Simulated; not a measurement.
# B2Co3Hf, PBE: a self-consistent calculation at fixed positions

Program: an electronic-structure code (development build), plane waves with its own PAW datasets. The cell is strained, with displaced atoms. It was generated, and needn't be a real material.

## Input

Lengths are in Å, energies in eV and positions fractional. Keys for the starting density, mixing and convergence are left out.

```yaml
crystal:
  lattice:
    - [2.38194, 4.154552, 0.069209]
    - [-2.455753, 4.197168, 0.066621]
    - [0.001623, 0.049192, 3.009862]
  atoms:
    - { symbol: B, position: [0.312778, 0.328076, 0.011537] }
    - { symbol: B, position: [0.677997, 0.660174, 0.95408] }
    - { symbol: Co, position: [0.455087, 0.54275, 0.481724] }
    - { symbol: Co, position: [0.497731, 0.978133, 0.496233] }
    - { symbol: Co, position: [0.9641, 0.524013, 0.50885] }
    - { symbol: Hf, position: [0.021878, 0.0328, 0.022014] }
kpoints:
  mp_grid: { grid: [4, 4, 6], shift: [0.0, 0.5, 0.5] }
magnetization:
  spin_polarized: false
scf:
  occupations: { method: fermi_dirac }
  lower_state_search: "off"
hamiltonian:
  pseudopotentials: { kind: paw }
  xc: pbe
basis:
  ecutwfc: 420
```

## Result

- Free energy: -31413.8270 eV per cell, -5235.6378 eV per atom (its zero depends on the PAW datasets)
- Energy extrapolated to zero smearing: -31413.7714 eV per cell
- Valence electrons: 83
- k-points at the start of the run: 48
- Spin: not polarised

Electrons near each atom are the smooth valence density's integral over a sphere (radii in Å: B 1.15, Co 1.39, Hf 1.40). The spheres may overlap, only waves up to 11 Å⁻¹ are summed, and the values aren't ionic charges.

| Atom | Electrons |
|---|---|
| B 1 | 3.05 |
| B 2 | 3.53 |
| Co 3 | 17.57 |
| Co 4 | 17.77 |
| Co 5 | 17.91 |
| Hf 6 | 24.15 |

Long-wave Fourier components of the smooth valence density, as its integral over the cell times exp(-iG·r), in electrons:

| h k l | d, Å | Re | Im |
|---|---|---|---|
| 0 1 0 | 4.218 | 4.37 | 3.70 |
| 1 1 0 | 4.174 | 2.93 | -10.2 |
| 1 0 0 | 4.154 | 4.62 | -3.89 |
| 0 0 1 | 3.009 | -17.9 | -3.12 |
| 1 1 1 | 2.479 | 23.7 | -6.43 |
| 0 1 1 | 2.467 | 23.8 | -11.1 |
| 1 0 1 | 2.457 | 23.7 | -1.34 |
| 0 1 -1 | 2.432 | 24.5 | -7.44 |
| 1 2 0 | 2.430 | 4.03 | -8.74 |
| 1 -1 0 | 2.419 | 4.54 | 4.01 |
| 1 0 -1 | 2.417 | 25.7 | -1.29 |
| 1 1 -1 | 2.404 | 23.9 | 1.08 |
| 2 1 0 | 2.394 | 4.39 | -11.3 |
| 0 2 0 | 2.109 | 38.8 | -10.6 |

This state isn't known to be the ground state.
